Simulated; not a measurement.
# Cr4V2C4, a composed functional: a self-consistent calculation at fixed positions

Program: an electronic-structure code (development build), plane waves with its own PAW datasets. The cell matches entry 1530865 of the Crystallography Open Database, at 1.000 times its volume per atom.

## Input

Lengths are in Å, energies in eV and positions fractional. Keys for the starting density, mixing and convergence are left out.

```yaml
crystal:
  lattice:
    - [2.853935, 0.0, 0.0]
    - [1.426967, -4.641893, 0.0]
    - [0.0, 0.0, -6.998839]
  atoms:
    - { symbol: Cr, position: [0.142, 0.716, 0.931] }
    - { symbol: Cr, position: [0.858, 0.284, 0.431] }
    - { symbol: Cr, position: [0.858, 0.284, 0.069] }
    - { symbol: Cr, position: [0.142, 0.716, 0.569] }
    - { symbol: V, position: [0.406, 0.188, 0.75] }
    - { symbol: V, position: [0.594, 0.812, 0.25] }
    - { symbol: C, position: [0.755, 0.49, 0.75] }
    - { symbol: C, position: [0.245, 0.51, 0.25] }
    - { symbol: C, position: [0.5, 0.0, 0.0] }
    - { symbol: C, position: [0.5, 0.0, 0.5] }
kpoints:
  mp_grid: { grid: [4, 2, 2], shift: [0, 0, 0] }
magnetization:
  spin_polarized: false
scf:
  occupations: { method: fermi_dirac }
hamiltonian:
  pseudopotentials: { kind: paw }
  xc: { exchange: pbe, correlation: pbe, exx: { coeff: 0.253 } }
basis:
  ecutwfc: 420
```

## Result

The hybrid ran on the mesh above. Its free energy and density were then corrected to a 7×4×3 mesh, by adding the change that a PBE run showed between the two meshes.

- Free energy: -20331.1048 eV per cell, -2033.1105 eV per atom (its zero depends on the PAW datasets)
- Valence electrons: 98
- k-points at the start of the run: 12
- Spin: not polarised

Electrons near each atom are the smooth valence density's integral over a sphere (radii in Å: Cr 1.40, V 1.40, C 1.06). The spheres may overlap, only waves up to 11 Å⁻¹ are summed, and the values aren't ionic charges.

| Atom | Electrons |
|---|---|
| Cr 1 | 14.18 |
| Cr 2 | 14.18 |
| Cr 3 | 14.18 |
| Cr 4 | 14.18 |
| V 5 | 13.30 |
| V 6 | 13.30 |
| C 7 | 3.93 |
| C 8 | 3.93 |
| C 9 | 4.24 |
| C 10 | 4.24 |

Long-wave Fourier components of the smooth valence density, as its integral over the cell times exp(-iG·r), in electrons:

| h k l | d, Å | Re | Im |
|---|---|---|---|
| 0 1 0 | 4.642 | -1.75 | 0.00 |
| 0 1 1 | 3.868 | 0.65 | 0.00 |
| 0 1 -1 | 3.868 | -0.65 | 0.00 |
| 0 0 2 | 3.499 | 8.19 | 0.00 |
| 0 1 2 | 2.794 | -2.24 | 0.00 |
| 0 1 -2 | 2.794 | -2.24 | 0.00 |
| 1 0 0 | 2.728 | 5.04 | 0.00 |
| 1 1 0 | 2.728 | 5.04 | 0.00 |
| 1 0 1 | 2.542 | 15.2 | 0.00 |
| 1 0 -1 | 2.542 | -15.2 | 0.00 |
| 1 1 1 | 2.542 | -15.1 | 0.00 |
| 1 1 -1 | 2.542 | 15.1 | 0.00 |
| 0 2 0 | 2.321 | -30.7 | 0.00 |
| 0 2 1 | 2.203 | 13.3 | 0.00 |

This state isn't known to be the ground state.
